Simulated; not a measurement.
# Bi2NdBrO4, PBE +U: a self-consistent calculation at fixed positions

Program: an electronic-structure code (development build), plane waves with its own PAW datasets. The cell is a known structure type with other elements put in, at an estimated volume. It was generated, and needn't be a real material.

## Input

Lengths are in Å, energies in eV and positions fractional. Keys for the starting density, mixing and convergence are left out.

```yaml
crystal:
  lattice:
    - [3.888984, 0.0, 0.0]
    - [0.0, 3.888984, 0.0]
    - [0.0, 0.0, 9.117259]
  atoms:
    - { symbol: Bi, position: [0.5, 0.5, 0.7234] }
    - { symbol: Bi, position: [0.5, 0.5, 0.2766] }
    - { symbol: Nd, position: [0.0, 0.0, 0.0] }
    - { symbol: Br, position: [0.0, 0.0, 0.5] }
    - { symbol: O, position: [0.5, 0.0, 0.84] }
    - { symbol: O, position: [0.0, 0.5, 0.84] }
    - { symbol: O, position: [0.5, 0.0, 0.16] }
    - { symbol: O, position: [0.0, 0.5, 0.16] }
kpoints:
  mp_grid: { grid: [5, 5, 2], shift: [0.5, 0.5, 0.0] }
magnetization:
  spin_polarized: true
scf:
  occupations: { method: gaussian, width: 0.0188 }
hamiltonian:
  pseudopotentials: { kind: paw }
  xc: pbe
  hubbard:
    projectors: all-electron-ortho-atomic
    sites: [{ species: Nd, l: f, u_eff: 2.09 }]
    double_counting: amf
basis:
  ecutwfc: 420
```

## Result

- Free energy: -37183.8804 eV per cell, -4647.9850 eV per atom (its zero depends on the PAW datasets)
- Energy extrapolated to zero smearing: -37183.8804 eV per cell
- Valence electrons: 75
- k-points at the start of the run: 26 (the crystal's symmetry wasn't imposed)
- Spin: collinear
- Total spin moment of the cell: about 3.0 μB

Electrons near each atom are the smooth valence density's integral over a sphere (radii in Å: Bi 1.40, Nd 1.40, Br 1.40, O 0.95). The spheres may overlap, only waves up to 11 Å⁻¹ are summed, and the values aren't ionic charges. The spin moments are the program's own, from other spheres that don't overlap.

| Atom | Electrons | Spin moment, μB |
|---|---|---|
| Bi 1 | 12.77 | 0.00 |
| Bi 2 | 12.77 | 0.00 |
| Nd 3 | 11.59 | 2.87 |
| Br 4 | 6.08 | 0.00 |
| O 5 | 5.71 | 0.00 |
| O 6 | 5.71 | 0.00 |
| O 7 | 5.71 | 0.00 |
| O 8 | 5.71 | 0.00 |

Eigenvalues of the Hubbard occupation matrices (spin up; spin down):

- Nd 3 4f: 0.02 0.02 0.02 0.05 1.00 1.00 1.00; 0.01 0.01 0.01 0.02 0.02 0.02 0.05

Long-wave Fourier components of the smooth valence density, as its integral over the cell times exp(-iG·r), in electrons:

| h k l | d, Å | Re | Im |
|---|---|---|---|
| 0 0 1 | 9.117 | 14.2 | 0.00 |
| 0 0 2 | 4.559 | -15.2 | 0.00 |
| 0 1 0 | 3.889 | -6.69 | 0.00 |
| 1 0 0 | 3.889 | -6.69 | 0.00 |
| 0 1 1 | 3.577 | 7.41 | 0.00 |
| 0 1 -1 | 3.577 | 7.41 | 0.00 |
| 1 0 1 | 3.577 | 7.41 | 0.00 |
| 1 0 -1 | 3.577 | 7.41 | 0.00 |
| 0 0 3 | 3.039 | -6.69 | 0.00 |
| 0 1 2 | 2.959 | 23.9 | 0.00 |
| 0 1 -2 | 2.959 | 23.9 | 0.00 |
| 1 0 2 | 2.959 | 23.9 | 0.00 |
| 1 0 -2 | 2.959 | 23.9 | 0.00 |
| 1 1 0 | 2.750 | 5.41 | 0.00 |

This state isn't known to be the ground state. An open f shell has many self-consistent states, and a run often ends in a higher one.
